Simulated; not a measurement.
# Pt4Sb4, BLYP: a self-consistent calculation at fixed positions

Program: an electronic-structure code (development build), plane waves with its own PAW datasets. The cell is a slab in vacuum. It was generated, and needn't be a real material.

## Input

Lengths are in Å, energies in eV and positions fractional. Keys for the starting density, mixing and convergence are left out.

```yaml
crystal:
  lattice:
    - [5.35001, 0.0, 0.0]
    - [0.020485, 3.814591, 0.0]
    - [0.0, 0.0, 23.07725089]
  atoms:
    - { symbol: Pt, position: [0.011669, 0.373081, 0.48019686] }
    - { symbol: Pt, position: [0.023874, 0.861387, 0.6316719] }
    - { symbol: Pt, position: [0.510646, 0.358424, 0.47829694] }
    - { symbol: Pt, position: [0.516731, 0.859732, 0.62515488] }
    - { symbol: Sb, position: [0.24534, 0.413946, 0.3683281] }
    - { symbol: Sb, position: [0.22978, 0.850555, 0.52517398] }
    - { symbol: Sb, position: [0.764506, 0.894405, 0.42624718] }
    - { symbol: Sb, position: [0.768481, 0.374917, 0.58617154] }
kpoints:
  mp_grid: { grid: [4, 5, 1], shift: [0.5, 0.0, 0.0] }
magnetization:
  spin_polarized: false
scf:
  occupations: { method: fermi_dirac }
  lower_state_search: "off"
hamiltonian:
  pseudopotentials: { kind: paw }
  xc: blyp
efield:
  axis: 3
  dipole_correction: true
basis:
  ecutwfc: 420
```

## Result

- Free energy: -76199.4741 eV per cell, -9524.9343 eV per atom (its zero depends on the PAW datasets)
- Energy extrapolated to zero smearing: -76199.4117 eV per cell
- Valence electrons: 132
- k-points at the start of the run: 10
- Spin: not polarised

Electrons near each atom are the smooth valence density's integral over a sphere (radii in Å: Pt 1.40, Sb 1.40). The spheres may overlap, only waves up to 11 Å⁻¹ are summed, and the values aren't ionic charges.

| Atom | Electrons |
|---|---|
| Pt 1 | 17.53 |
| Pt 2 | 17.11 |
| Pt 3 | 17.33 |
| Pt 4 | 17.16 |
| Sb 5 | 12.93 |
| Sb 6 | 13.53 |
| Sb 7 | 13.31 |
| Sb 8 | 13.47 |

Long-wave Fourier components of the smooth valence density, as its integral over the cell times exp(-iG·r), in electrons:

| h k l | d, Å | Re | Im |
|---|---|---|---|
| 0 0 1 | 23.077 | -111 | 13.5 |
| 0 0 2 | 11.539 | 59.7 | -17.0 |
| 0 0 3 | 7.692 | -8.77 | 7.24 |
| 0 0 4 | 5.769 | -16.9 | 10.2 |
| 1 0 0 | 5.350 | 4.32 | -0.78 |
| 1 0 1 | 5.212 | -10.8 | 0.18 |
| 1 0 -1 | 5.212 | 3.85 | -1.28 |
| 1 0 2 | 4.854 | 9.99 | 1.82 |
| 1 0 -2 | 4.854 | -6.84 | 3.15 |
| 0 0 5 | 4.615 | 11.8 | -25.3 |
| 1 0 3 | 4.392 | -1.90 | -0.97 |
| 1 0 -3 | 4.392 | 1.43 | -0.77 |
| 1 0 4 | 3.923 | -8.78 | -5.85 |
| 1 0 -4 | 3.923 | 9.50 | -7.08 |

This state isn't known to be the ground state.
